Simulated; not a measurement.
# Ba2NbO6Fe, BLYP with spin-orbit coupling: a self-consistent calculation at fixed positions

Program: an electronic-structure code (development build), plane waves with its own PAW datasets. The cell is a known structure type with other elements put in, at an estimated volume. It was generated, and needn't be a real material.

## Input

Lengths are in Å, energies in eV and positions fractional. Keys for the starting density, mixing and convergence are left out.

```yaml
crystal:
  lattice:
    - [0.0, 4.130332, 4.130332]
    - [4.130332, 0.0, 4.130332]
    - [4.130332, 4.130332, 0.0]
  atoms:
    - { symbol: Ba, position: [0.25, 0.25, 0.25] }
    - { symbol: Ba, position: [0.75, 0.75, 0.75] }
    - { symbol: Nb, position: [0.0, 0.0, 0.0] }
    - { symbol: O, position: [0.7682, 0.2318, 0.2318] }
    - { symbol: O, position: [0.2318, 0.7682, 0.2318] }
    - { symbol: O, position: [0.2318, 0.7682, 0.7682] }
    - { symbol: O, position: [0.7682, 0.2318, 0.7682] }
    - { symbol: O, position: [0.2318, 0.2318, 0.7682] }
    - { symbol: O, position: [0.7682, 0.7682, 0.2318] }
    - { symbol: Fe, position: [0.5, 0.5, 0.5] }
kpoints:
  mp_grid: { grid: [4, 4, 4], shift: [0.0, 0.0, 0.0] }
magnetization:
  noncollinear: true
  spin_orbit: true
scf:
  occupations: { method: gaussian, width: 0.2168 }
hamiltonian:
  pseudopotentials: { kind: paw_fr }
  xc: blyp
total_charge: 1
basis:
  ecutwfc: 420
```

## Result

- Free energy: -24435.8271 eV per cell, -2443.5827 eV per atom (its zero depends on the PAW datasets)
- Energy extrapolated to zero smearing: -24435.7166 eV per cell
- Valence electrons: 84
- k-points at the start of the run: 8
- Spin: spinor wavefunctions, with every site's spin moment under 0.01 μB

Electrons near each atom are the smooth valence density's integral over a sphere (radii in Å: Ba 1.40, Nb 1.40, O 0.95, Fe 1.40). The spheres may overlap, only waves up to 11 Å⁻¹ are summed, and the values aren't ionic charges.

| Atom | Electrons |
|---|---|
| Ba 1 | 7.33 |
| Ba 2 | 7.33 |
| Nb 3 | 12.60 |
| O 4 | 5.65 |
| O 5 | 5.65 |
| O 6 | 5.65 |
| O 7 | 5.65 |
| O 8 | 5.65 |
| O 9 | 5.65 |
| Fe 10 | 15.05 |

Long-wave Fourier components of the smooth valence density, as its integral over the cell times exp(-iG·r), in electrons:

| h k l | d, Å | Re | Im |
|---|---|---|---|
| 0 0 1 | 4.769 | -0.33 | 0.00 |
| 0 1 0 | 4.769 | -0.33 | 0.00 |
| 1 0 0 | 4.769 | -0.33 | 0.00 |
| 1 1 1 | 4.769 | -0.33 | 0.00 |
| 0 1 1 | 4.130 | 21.5 | 0.00 |
| 1 0 1 | 4.130 | 21.5 | 0.00 |
| 1 1 0 | 4.130 | 21.5 | 0.00 |
| 1 2 1 | 2.921 | 15.7 | 0.00 |
| 2 1 1 | 2.921 | 15.7 | 0.00 |
| 0 1 -1 | 2.921 | 15.7 | 0.00 |
| 1 0 -1 | 2.921 | 15.7 | 0.00 |
| 1 1 2 | 2.921 | 15.7 | 0.00 |
| 1 -1 0 | 2.921 | 15.7 | 0.00 |
| 0 1 2 | 2.491 | -5.58 | 0.00 |

A later search on this cell and these settings reached a lower state, so the state above isn't the ground state.
